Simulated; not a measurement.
# PdHgCl6Cs2, PBE with spin-orbit coupling: a self-consistent calculation at fixed positions

Program: an electronic-structure code (development build), plane waves with its own PAW datasets. The cell matches entry 1534699 of the Crystallography Open Database, at 0.971 times its volume per atom.

## Input

Lengths are in Å, energies in eV and positions fractional. Keys for the starting density, mixing and convergence are left out.

```yaml
crystal:
  lattice:
    - [0.0, 7.358274, 0.0]
    - [7.358274, 0.0, 0.0]
    - [3.679137, 3.679137, -5.383065]
  atoms:
    - { symbol: Pd, position: [0.0, 0.0, 0.0] }
    - { symbol: Hg, position: [0.5, 0.5, 0.0] }
    - { symbol: Cl, position: [0.288, 0.288, 0.424] }
    - { symbol: Cl, position: [0.712, 0.712, 0.576] }
    - { symbol: Cs, position: [0.75, 0.25, 0.5] }
    - { symbol: Cs, position: [0.25, 0.75, 0.5] }
    - { symbol: Cl, position: [0.218, 0.218, 0.0] }
    - { symbol: Cl, position: [0.218, 0.782, 0.0] }
    - { symbol: Cl, position: [0.782, 0.782, 0.0] }
    - { symbol: Cl, position: [0.782, 0.218, 0.0] }
kpoints:
  mp_grid: { grid: [3, 3, 4], shift: [0.5, 0.5, 0.5] }
magnetization:
  noncollinear: true
  spin_orbit: true
scf:
  occupations: { method: gaussian, width: 0.1161 }
hamiltonian:
  pseudopotentials: { kind: paw_fr }
  xc: pbe
basis:
  ecutwfc: 420
```

## Result

- Free energy: -38667.6716 eV per cell, -3866.7672 eV per atom (its zero depends on the PAW datasets)
- Energy extrapolated to zero smearing: -38667.6716 eV per cell
- Valence electrons: 98
- k-points at the start of the run: 12
- Spin: spinor wavefunctions, with every site's spin moment under 0.01 μB

Electrons near each atom are the smooth valence density's integral over a sphere (radii in Å: Pd 1.40, Hg 1.40, Cl 1.28, Cs 1.40). The spheres may overlap, only waves up to 11 Å⁻¹ are summed, and the values aren't ionic charges.

| Atom | Electrons |
|---|---|
| Pd 1 | 17.53 |
| Hg 2 | 18.66 |
| Cl 3 | 6.26 |
| Cl 4 | 6.26 |
| Cs 5 | 6.68 |
| Cs 6 | 6.68 |
| Cl 7 | 6.27 |
| Cl 8 | 6.27 |
| Cl 9 | 6.27 |
| Cl 10 | 6.27 |

Long-wave Fourier components of the smooth valence density, as its integral over the cell times exp(-iG·r), in electrons:

| h k l | d, Å | Re | Im |
|---|---|---|---|
| 0 1 0 | 6.075 | 0.45 | 0.00 |
| 0 1 1 | 6.075 | 0.45 | 0.00 |
| 1 0 0 | 6.075 | 0.45 | 0.00 |
| 1 0 1 | 6.075 | 0.45 | 0.00 |
| 0 0 1 | 5.383 | 32.9 | 0.00 |
| 1 1 1 | 5.203 | 32.1 | 0.00 |
| 1 -1 0 | 5.203 | 32.1 | 0.00 |
| 1 1 0 | 3.741 | 29.0 | 0.00 |
| 1 -1 1 | 3.741 | 29.0 | 0.00 |
| 1 -1 -1 | 3.741 | 29.0 | 0.00 |
| 1 1 2 | 3.741 | 29.0 | 0.00 |
| 0 2 1 | 3.679 | 28.3 | 0.00 |
| 2 0 1 | 3.679 | 28.3 | 0.00 |
| 0 1 -1 | 3.225 | 7.22 | 0.00 |

This state isn't known to be the ground state.
